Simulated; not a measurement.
# Ge2Rh2S8Li4, r2SCAN: a self-consistent calculation at fixed positions

Program: an electronic-structure code (development build), plane waves with its own PAW datasets. The cell is a known structure type with other elements put in, at an estimated volume. It was generated, and needn't be a real material.

## Input

Lengths are in Å, energies in eV and positions fractional. Keys for the starting density, mixing and convergence are left out.

```yaml
crystal:
  lattice:
    - [6.140002, 0.0, 0.0]
    - [0.0, 6.448337, 0.0]
    - [-0.094536, 0.0, 7.737431]
  atoms:
    - { symbol: Ge, position: [0.8108, 0.3221, 0.0222] }
    - { symbol: Ge, position: [0.3108, 0.6779, 0.5222] }
    - { symbol: Rh, position: [0.3098, 0.1776, 0.7667] }
    - { symbol: Rh, position: [0.8098, 0.8224, 0.2667] }
    - { symbol: S, position: [0.1709, 0.3152, 0.0132] }
    - { symbol: S, position: [0.6709, 0.6848, 0.5132] }
    - { symbol: S, position: [0.6824, 0.1812, 0.7831] }
    - { symbol: S, position: [0.1824, 0.8188, 0.2831] }
    - { symbol: S, position: [0.6945, 0.648, 0.0291] }
    - { symbol: S, position: [0.1945, 0.352, 0.5291] }
    - { symbol: S, position: [0.6965, 0.1572, 0.2561] }
    - { symbol: S, position: [0.1965, 0.8428, 0.7561] }
    - { symbol: Li, position: [0.307, 0.173, 0.287] }
    - { symbol: Li, position: [0.807, 0.827, 0.787] }
    - { symbol: Li, position: [0.314, 0.672, 0.995] }
    - { symbol: Li, position: [0.814, 0.328, 0.495] }
kpoints:
  mp_grid: { grid: [3, 3, 3], shift: [0.5, 0.0, 0.5] }
magnetization:
  spin_polarized: false
scf:
  occupations: { method: fermi_dirac, width: 0.017 }
  lower_state_search: "off"
hamiltonian:
  pseudopotentials: { kind: paw }
  xc: r2scan
basis:
  ecutwfc: 500
```

## Result

- Free energy: -29513.4770 eV per cell, -1844.5923 eV per atom (its zero depends on the PAW datasets)
- Energy extrapolated to zero smearing: -29513.4656 eV per cell
- Valence electrons: 122
- k-points at the start of the run: 10
- Spin: not polarised

Electrons near each atom are the smooth valence density's integral over a sphere (radii in Å: Ge 1.40, Rh 1.40, S 1.32, Li 1.40). The spheres may overlap, only waves up to 11 Å⁻¹ are summed, and the values aren't ionic charges.

| Atom | Electrons |
|---|---|
| Ge 1 | 13.45 |
| Ge 2 | 13.45 |
| Rh 3 | 16.51 |
| Rh 4 | 16.51 |
| S 5 | 5.49 |
| S 6 | 5.49 |
| S 7 | 5.49 |
| S 8 | 5.49 |
| S 9 | 5.53 |
| S 10 | 5.53 |
| S 11 | 5.53 |
| S 12 | 5.53 |
| Li 13 | 2.98 |
| Li 14 | 2.98 |
| Li 15 | 2.95 |
| Li 16 | 2.95 |

Long-wave Fourier components of the smooth valence density, as its integral over the cell times exp(-iG·r), in electrons:

| h k l | d, Å | Re | Im |
|---|---|---|---|
| 0 1 0 | 6.448 | 2.01 | 0.00 |
| 0 1 1 | 4.954 | 19.1 | -21.0 |
| 0 1 -1 | 4.954 | -19.1 | -21.0 |
| 1 0 -1 | 4.838 | -19.3 | 27.6 |
| 1 0 1 | 4.781 | 32.6 | 6.92 |
| 1 1 0 | 4.447 | -3.24 | 0.57 |
| 1 -1 0 | 4.447 | 3.24 | -0.57 |
| 1 1 -1 | 3.870 | -10.9 | -5.56 |
| 1 -1 -1 | 3.870 | -10.9 | -5.56 |
| 0 0 2 | 3.869 | -3.62 | 1.17 |
| 1 1 1 | 3.841 | 4.58 | -11.4 |
| 1 -1 1 | 3.841 | 4.58 | -11.4 |
| 0 1 2 | 3.317 | -33.5 | 8.23 |
| 0 1 -2 | 3.317 | -33.5 | -8.23 |

This state isn't known to be the ground state.
